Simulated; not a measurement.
# Mn4Si4N7O, r2SCAN: a self-consistent calculation at fixed positions

Program: an electronic-structure code (development build), plane waves with its own PAW datasets. The cell is a crystal's, with a point defect. It was generated, and needn't be a real material.

## Input

Lengths are in Å, energies in eV and positions fractional. Keys for the starting density, mixing and convergence are left out.

```yaml
crystal:
  lattice:
    - [5.265382, 0.050795, -0.066787]
    - [0.06302, 6.061187, 0.113803]
    - [-0.064522, 0.088617, 5.183428]
  atoms:
    - { symbol: Mn, position: [0.08382, 0.635401, 0.980743] }
    - { symbol: Mn, position: [0.915773, 0.384108, 0.48459] }
    - { symbol: Mn, position: [0.420452, 0.138464, 0.488004] }
    - { symbol: Mn, position: [0.585444, 0.863958, 0.008282] }
    - { symbol: Si, position: [0.054707, 0.130163, 0.010838] }
    - { symbol: Si, position: [0.920254, 0.867669, 0.504439] }
    - { symbol: Si, position: [0.429245, 0.650205, 0.520063] }
    - { symbol: Si, position: [0.567552, 0.384134, 0.026338] }
    - { symbol: "N", position: [0.055771, 0.082642, 0.333983] }
    - { symbol: "N", position: [0.954645, 0.934525, 0.846796] }
    - { symbol: "N", position: [0.454449, 0.59306, 0.839778] }
    - { symbol: "N", position: [0.565551, 0.389599, 0.355431] }
    - { symbol: "N", position: [0.090173, 0.643701, 0.416466] }
    - { symbol: O, position: [0.907295, 0.345966, 0.934778] }
    - { symbol: "N", position: [0.391469, 0.14614, 0.894839] }
    - { symbol: "N", position: [0.598764, 0.837506, 0.378875] }
kpoints:
  mp_grid: { grid: [4, 3, 4], shift: [0.5, 0.5, 0.0] }
magnetization:
  spin_polarized: false
scf:
  occupations: { method: fermi_dirac }
  lower_state_search: "off"
hamiltonian:
  pseudopotentials: { kind: paw }
  xc: r2scan
basis:
  ecutwfc: 500
```

## Result

- Free energy: -21435.2810 eV per cell, -1339.7051 eV per atom (its zero depends on the PAW datasets)
- Energy extrapolated to zero smearing: -21435.0886 eV per cell
- Valence electrons: 117
- k-points at the start of the run: 24
- Spin: not polarised

Electrons near each atom are the smooth valence density's integral over a sphere (radii in Å: Mn 1.40, Si 1.40, N 1.02, O 0.95). The spheres may overlap, only waves up to 11 Å⁻¹ are summed, and the values aren't ionic charges.

| Atom | Electrons |
|---|---|
| Mn 1 | 14.66 |
| Mn 2 | 14.93 |
| Mn 3 | 14.92 |
| Mn 4 | 14.93 |
| Si 5 | 6.86 |
| Si 6 | 5.43 |
| Si 7 | 5.49 |
| Si 8 | 5.35 |
| N 9 | 5.26 |
| N 10 | 5.29 |
| N 11 | 5.34 |
| N 12 | 5.26 |
| N 13 | 5.22 |
| O 14 | 5.99 |
| N 15 | 5.02 |
| N 16 | 5.30 |

Long-wave Fourier components of the smooth valence density, as its integral over the cell times exp(-iG·r), in electrons:

| h k l | d, Å | Re | Im |
|---|---|---|---|
| 0 1 0 | 6.057 | -1.24 | -0.04 |
| 1 0 0 | 5.263 | 1.24 | 1.32 |
| 0 0 1 | 5.180 | 1.36 | -1.93 |
| 1 1 0 | 4.014 | -18.7 | -1.45 |
| 0 1 1 | 4.009 | -0.47 | 21.7 |
| 1 -1 0 | 3.933 | -18.6 | -0.84 |
| 0 1 -1 | 3.868 | 3.25 | 24.1 |
| 1 0 -1 | 3.740 | -0.82 | -1.06 |
| 1 0 1 | 3.645 | 3.92 | 1.54 |
| 1 -1 -1 | 3.199 | 0.81 | 13.9 |
| 1 1 1 | 3.180 | -1.33 | 10.1 |
| 1 1 -1 | 3.166 | 3.98 | 6.05 |
| 1 -1 1 | 3.070 | -0.17 | 14.6 |
| 0 2 0 | 3.029 | -2.47 | 0.29 |

This state isn't known to be the ground state.
